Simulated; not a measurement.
# Tl2Na2, r2SCAN: a self-consistent calculation at fixed positions

Program: an electronic-structure code (development build), plane waves with its own PAW datasets. The cell matches entry 1541020 of the Crystallography Open Database, at 1.008 times its volume per atom.

## Input

Lengths are in Å, energies in eV and positions fractional. Keys for the starting density, mixing and convergence are left out.

```yaml
crystal:
  lattice:
    - [0.0, 3.745149, 3.745149]
    - [3.745149, 0.0, 3.745149]
    - [3.745149, 3.745149, 0.0]
  atoms:
    - { symbol: Tl, position: [0.5, 0.5, 0.5] }
    - { symbol: Tl, position: [0.75, 0.75, 0.75] }
    - { symbol: Na, position: [0.0, 0.0, 0.0] }
    - { symbol: Na, position: [0.25, 0.25, 0.25] }
kpoints:
  mp_grid: { grid: [4, 4, 4], shift: [0.0, 0.0, 0.0] }
magnetization:
  spin_polarized: false
scf:
  occupations: { method: fermi_dirac }
  lower_state_search: "off"
hamiltonian:
  pseudopotentials: { kind: paw }
  xc: r2scan
basis:
  ecutwfc: 500
```

## Result

- Free energy: -25894.9311 eV per cell, -6473.7328 eV per atom (its zero depends on the PAW datasets)
- Energy extrapolated to zero smearing: -25894.9045 eV per cell
- Valence electrons: 44
- k-points at the start of the run: 8
- Spin: not polarised

Electrons near each atom are the smooth valence density's integral over a sphere (radii in Å: Tl 1.40, Na 1.40). The spheres may overlap, only waves up to 11 Å⁻¹ are summed, and the values aren't ionic charges.

| Atom | Electrons |
|---|---|
| Tl 1 | 11.31 |
| Tl 2 | 11.31 |
| Na 3 | 8.24 |
| Na 4 | 8.24 |

Long-wave Fourier components of the smooth valence density, as its integral over the cell times exp(-iG·r), in electrons:

| h k l | d, Å | Re | Im |
|---|---|---|---|
| 0 0 1 | 4.324 | -1.95 | 1.95 |
| 0 1 0 | 4.324 | -1.95 | 1.95 |
| 1 0 0 | 4.324 | -1.95 | 1.95 |
| 1 1 1 | 4.324 | -1.95 | -1.95 |
| 0 1 -1 | 2.648 | 24.4 | 0.00 |
| 1 0 -1 | 2.648 | 24.4 | 0.00 |
| 1 1 2 | 2.648 | 24.4 | 0.00 |
| 1 2 1 | 2.648 | 24.4 | 0.00 |
| 1 -1 0 | 2.648 | 24.4 | 0.00 |
| 2 1 1 | 2.648 | 24.4 | 0.00 |
| 0 1 2 | 2.258 | 1.13 | 1.13 |
| 0 2 1 | 2.258 | 1.13 | 1.13 |
| 1 0 2 | 2.258 | 1.13 | 1.13 |
| 1 1 -1 | 2.258 | 1.13 | -1.13 |

This state isn't known to be the ground state.
